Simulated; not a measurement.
# RbO2Yb, ωPBEh: a self-consistent calculation at fixed positions

Program: an electronic-structure code (development build), plane waves with its own PAW datasets. The cell matches entry 1528052 of the Crystallography Open Database, at 1.020 times its volume per atom.

## Input

Lengths are in Å, energies in eV and positions fractional. Keys for the starting density, mixing and convergence are left out.

```yaml
crystal:
  lattice:
    - [1.716324, 2.972754, 0.0]
    - [-1.716324, 2.972754, 0.0]
    - [0.0, -1.981836, 6.455927]
  atoms:
    - { symbol: Rb, position: [0.0, 0.0, 0.0] }
    - { symbol: O, position: [0.223, 0.223, 0.669] }
    - { symbol: O, position: [0.777, 0.777, 0.331] }
    - { symbol: Yb, position: [0.5, 0.5, 0.5], spin: 1.0 }
kpoints:
  mp_grid: { grid: [4, 4, 2], shift: [0, 0, 0] }
magnetization:
  spin_polarized: true
scf:
  occupations: { method: methfessel_paxton, width: 0.185 }
hamiltonian:
  pseudopotentials: { kind: paw }
  xc: wpbeh
basis:
  ecutwfc: 420
```

## Result

The hybrid ran on the mesh above. Its free energy and density were then corrected to a 6×6×3 mesh, by adding the change that a PBE run showed between the two meshes.

- Free energy: -18194.4812 eV per cell, -4548.6203 eV per atom (its zero depends on the PAW datasets)
- Valence electrons: 45
- k-points at the start of the run: 14
- Spin: collinear
- Total spin moment of the cell: about 1.0 μB

Electrons near each atom are the smooth valence density's integral over a sphere (radii in Å: Rb 1.40, O 0.95, Yb 1.40). The spheres may overlap, only waves up to 11 Å⁻¹ are summed, and the values aren't ionic charges. The spin moments are the program's own, from other spheres that don't overlap.

| Atom | Electrons | Spin moment, μB |
|---|---|---|
| Rb 1 | 7.53 | 0.00 |
| O 2 | 5.73 | 0.01 |
| O 3 | 5.73 | 0.01 |
| Yb 4 | 22.09 | 0.98 |

Long-wave Fourier components of the smooth valence density, as the integral over the cell of the density times exp(-iG·r), in electrons:

| h k l | d, Å | Re | Im |
|---|---|---|---|
| 0 0 1 | 6.456 | -19.9 | 0.00 |
| 0 0 2 | 3.228 | 16.4 | 0.00 |
| 0 1 0 | 2.938 | -10.4 | 0.00 |
| 1 0 0 | 2.938 | -10.4 | 0.00 |
| 1 1 -1 | 2.938 | -10.4 | 0.00 |
| 0 1 -1 | 2.842 | 11.2 | 0.00 |
| 1 0 -1 | 2.842 | 11.2 | 0.00 |
| 1 1 0 | 2.842 | 11.2 | 0.00 |
| 0 1 1 | 2.533 | 24.1 | 0.00 |
| 1 0 1 | 2.533 | 24.1 | 0.00 |
| 1 1 -2 | 2.533 | 24.1 | 0.00 |
| 0 1 -2 | 2.358 | -5.38 | 0.00 |
| 1 0 -2 | 2.358 | -5.38 | 0.00 |
| 1 1 1 | 2.358 | -5.38 | 0.00 |

This state isn't known to be the ground state. The atoms' spin moments are those before the correction to the finer mesh.
